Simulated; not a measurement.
# Sc4Fe8, a composed functional: a self-consistent calculation at fixed positions

Program: an electronic-structure code (development build), plane waves with its own PAW datasets. The cell is a slab in vacuum. It was generated, and needn't be a real material.

## Input

Lengths are in Å, energies in eV and positions fractional. Keys for the starting density, mixing and convergence are left out.

```yaml
crystal:
  lattice:
    - [5.01149, 0.0, 0.0]
    - [2.59918, -4.367953, 0.0]
    - [0.0, 0.0, 23.7310749]
  atoms:
    - { symbol: Sc, position: [0.060869, 0.063596, 0.35818015] }
    - { symbol: Sc, position: [0.417442, 0.369449, 0.53580513] }
    - { symbol: Sc, position: [0.417322, 0.388656, 0.40378115] }
    - { symbol: Sc, position: [0.773207, 0.691362, 0.57866358] }
    - { symbol: Fe, position: [0.918588, 0.891861, 0.46821714] }
    - { symbol: Fe, position: [0.282383, 0.185542, 0.6414658] }
    - { symbol: Fe, position: [0.914226, 0.375155, 0.4676266] }
    - { symbol: Fe, position: [0.267999, 0.693326, 0.64073067] }
    - { symbol: Fe, position: [0.727556, 0.733281, 0.38195835] }
    - { symbol: Fe, position: [0.113835, 0.032869, 0.55493404] }
    - { symbol: Fe, position: [0.424478, 0.888058, 0.46870092] }
    - { symbol: Fe, position: [0.789077, 0.194133, 0.64181985] }
kpoints:
  mp_grid: { grid: [4, 4, 1], shift: [0.0, 0.0, 0.0] }
magnetization:
  spin_polarized: false
scf:
  occupations: { method: fermi_dirac }
  lower_state_search: "off"
hamiltonian:
  pseudopotentials: { kind: paw }
  xc:
    exchange: { pbe: { weight: 1.0, kappa: 1.266, mu: 0.2151 } }
    correlation: lyp
efield:
  axis: 3
  dipole_correction: true
  amplitude: -0.024
basis:
  ecutwfc: 420
```

## Result

- Free energy: -44412.1983 eV per cell, -3701.0165 eV per atom (its zero depends on the PAW datasets)
- Energy extrapolated to zero smearing: -44411.7084 eV per cell
- Valence electrons: 172
- k-points at the start of the run: 10
- Spin: not polarised

Electrons near each atom are the smooth valence density's integral over a sphere (radii in Å: Sc 1.40, Fe 1.40). The spheres may overlap, only waves up to 11 Å⁻¹ are summed, and the values aren't ionic charges.

| Atom | Electrons |
|---|---|
| Sc 1 | 9.45 |
| Sc 2 | 9.59 |
| Sc 3 | 9.54 |
| Sc 4 | 9.56 |
| Fe 5 | 15.80 |
| Fe 6 | 15.57 |
| Fe 7 | 15.80 |
| Fe 8 | 15.58 |
| Fe 9 | 15.55 |
| Fe 10 | 15.84 |
| Fe 11 | 15.85 |
| Fe 12 | 15.57 |

Long-wave Fourier components of the smooth valence density, as the integral over the cell of the density times exp(-iG·r), in electrons:

| h k l | d, Å | Re | Im |
|---|---|---|---|
| 0 0 1 | 23.731 | -139 | 15.1 |
| 0 0 2 | 11.866 | 63.8 | -15.2 |
| 0 0 3 | 7.910 | 6.80 | -1.88 |
| 0 0 4 | 5.933 | -34.4 | 23.6 |
| 0 0 5 | 4.746 | 16.5 | -33.5 |
| 1 1 0 | 4.387 | 7.24 | -17.0 |
| 0 1 0 | 4.368 | 21.0 | -0.74 |
| 1 1 1 | 4.314 | -7.34 | 28.4 |
| 1 1 -1 | 4.314 | -0.12 | 2.00 |
| 1 0 0 | 4.307 | 13.1 | -4.55 |
| 0 1 1 | 4.296 | -3.79 | 0.86 |
| 0 1 -1 | 4.296 | -30.6 | -4.22 |
| 1 0 1 | 4.237 | 4.67 | 0.84 |
| 1 0 -1 | 4.237 | -28.0 | 2.90 |

This state isn't known to be the ground state. Spin polarisation was switched off, and a magnetic state may lie much lower.
